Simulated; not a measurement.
# GaSb, PBE: a self-consistent calculation at fixed positions

Program: an electronic-structure code (development build), plane waves with its own PAW datasets. The cell is a known structure type with other elements put in, at an estimated volume. It was generated, and needn't be a real material.

## Input

Lengths are in Å, energies in eV and positions fractional. Keys for the starting density, mixing and convergence are left out.

```yaml
crystal:
  lattice:
    - [0.0, 3.072581, 3.072581]
    - [3.072581, 0.0, 3.072581]
    - [3.072581, 3.072581, 0.0]
  atoms:
    - { symbol: Ga, position: [0.0, 0.0, 0.0] }
    - { symbol: Sb, position: [0.25, 0.25, 0.25] }
kpoints:
  mp_grid: { grid: [5, 5, 5], shift: [0.0, 0.0, 0.0] }
magnetization:
  spin_polarized: false
scf:
  occupations: { method: fermi_dirac, width: 0.0951 }
  lower_state_search: "off"
hamiltonian:
  pseudopotentials: { kind: paw }
  xc: pbe
basis:
  ecutwfc: 420
```

## Result

- Free energy: -10267.7602 eV per cell, -5133.8801 eV per atom (its zero depends on the PAW datasets)
- Energy extrapolated to zero smearing: -10267.7576 eV per cell
- Valence electrons: 28
- k-points at the start of the run: 10
- Spin: not polarised

Electrons near each atom are the smooth valence density's integral over a sphere (radii in Å: Ga 1.40, Sb 1.40). The spheres may overlap, only waves up to 11 Å⁻¹ are summed, and the values aren't ionic charges.

| Atom | Electrons |
|---|---|
| Ga 1 | 12.05 |
| Sb 2 | 13.25 |

Long-wave Fourier components of the smooth valence density, as its integral over the cell times exp(-iG·r), in electrons:

| h k l | d, Å | Re | Im |
|---|---|---|---|
| 0 0 1 | 3.548 | 9.87 | -10.1 |
| 0 1 0 | 3.548 | 9.87 | -10.1 |
| 1 0 0 | 3.548 | 9.87 | -10.1 |
| 1 1 1 | 3.548 | 9.87 | 10.1 |
| 0 1 1 | 3.073 | 0.12 | 0.00 |
| 1 0 1 | 3.073 | 0.12 | 0.00 |
| 1 1 0 | 3.073 | 0.12 | 0.00 |
| 0 1 -1 | 2.173 | 13.8 | 0.00 |
| 1 0 -1 | 2.173 | 13.8 | 0.00 |
| 1 1 2 | 2.173 | 13.8 | 0.00 |
| 1 -1 0 | 2.173 | 13.8 | 0.00 |
| 1 2 1 | 2.173 | 13.8 | 0.00 |
| 2 1 1 | 2.173 | 13.8 | 0.00 |
| 0 1 2 | 1.853 | 6.45 | 5.25 |

This state isn't known to be the ground state.
